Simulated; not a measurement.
# VN, LDA: a self-consistent calculation at fixed positions

Program: an electronic-structure code (development build), plane waves with its own PAW datasets. The cell is a known structure type with other elements put in, at an estimated volume. It was generated, and needn't be a real material.

## Input

Lengths are in Å, energies in eV and positions fractional. Keys for the starting density, mixing and convergence are left out.

```yaml
crystal:
  lattice:
    - [0.0, 2.30952567, 2.30952567]
    - [2.30952567, 0.0, 2.30952567]
    - [2.30952567, 2.30952567, 0.0]
  atoms:
    - { symbol: V, position: [0.0, 0.0, 0.0], spin: 2.0 }
    - { symbol: "N", position: [0.25, 0.25, 0.25] }
kpoints:
  mp_grid: { grid: [7, 7, 7], shift: [0.0, 0.0, 0.0] }
magnetization:
  spin_polarized: true
scf:
  occupations: { method: fermi_dirac, width: 0.0523 }
hamiltonian:
  pseudopotentials: { kind: paw }
  xc: lda
basis:
  ecutwfc: 420
```

## Result

- Free energy: -3235.8449 eV per cell, -1617.9224 eV per atom (its zero depends on the PAW datasets)
- Energy extrapolated to zero smearing: -3235.8323 eV per cell
- Valence electrons: 18
- k-points at the start of the run: 20
- Spin: collinear
- Total spin moment of the cell: about 0.7 μB

Electrons near each atom are the smooth valence density's integral over a sphere (radii in Å: V 1.40, N 1.02). The spheres may overlap, only waves up to 11 Å⁻¹ are summed, and the values aren't ionic charges. The spin moments are the program's own, from other spheres that don't overlap.

| Atom | Electrons | Spin moment, μB |
|---|---|---|
| V 1 | 12.63 | 0.59 |
| N 2 | 4.91 | -0.04 |

Long-wave Fourier components of the smooth valence density, as its integral over the cell times exp(-iG·r), in electrons:

| h k l | d, Å | Re | Im |
|---|---|---|---|
| 0 0 1 | 2.667 | 7.55 | -3.06 |
| 0 1 0 | 2.667 | 7.55 | -3.06 |
| 1 0 0 | 2.667 | 7.55 | -3.06 |
| 1 1 1 | 2.667 | 7.55 | 3.06 |
| 0 1 1 | 2.309 | 4.08 | 0.00 |
| 1 0 1 | 2.309 | 4.08 | 0.00 |
| 1 1 0 | 2.309 | 4.08 | 0.00 |
| 0 1 -1 | 1.633 | 5.63 | 0.00 |
| 1 0 -1 | 1.633 | 5.63 | 0.00 |
| 1 1 2 | 1.633 | 5.63 | 0.00 |
| 1 2 1 | 1.633 | 5.63 | 0.00 |
| 1 -1 0 | 1.633 | 5.63 | 0.00 |
| 2 1 1 | 1.633 | 5.63 | 0.00 |
| 0 1 2 | 1.393 | 3.21 | 0.77 |

This state isn't known to be the ground state.
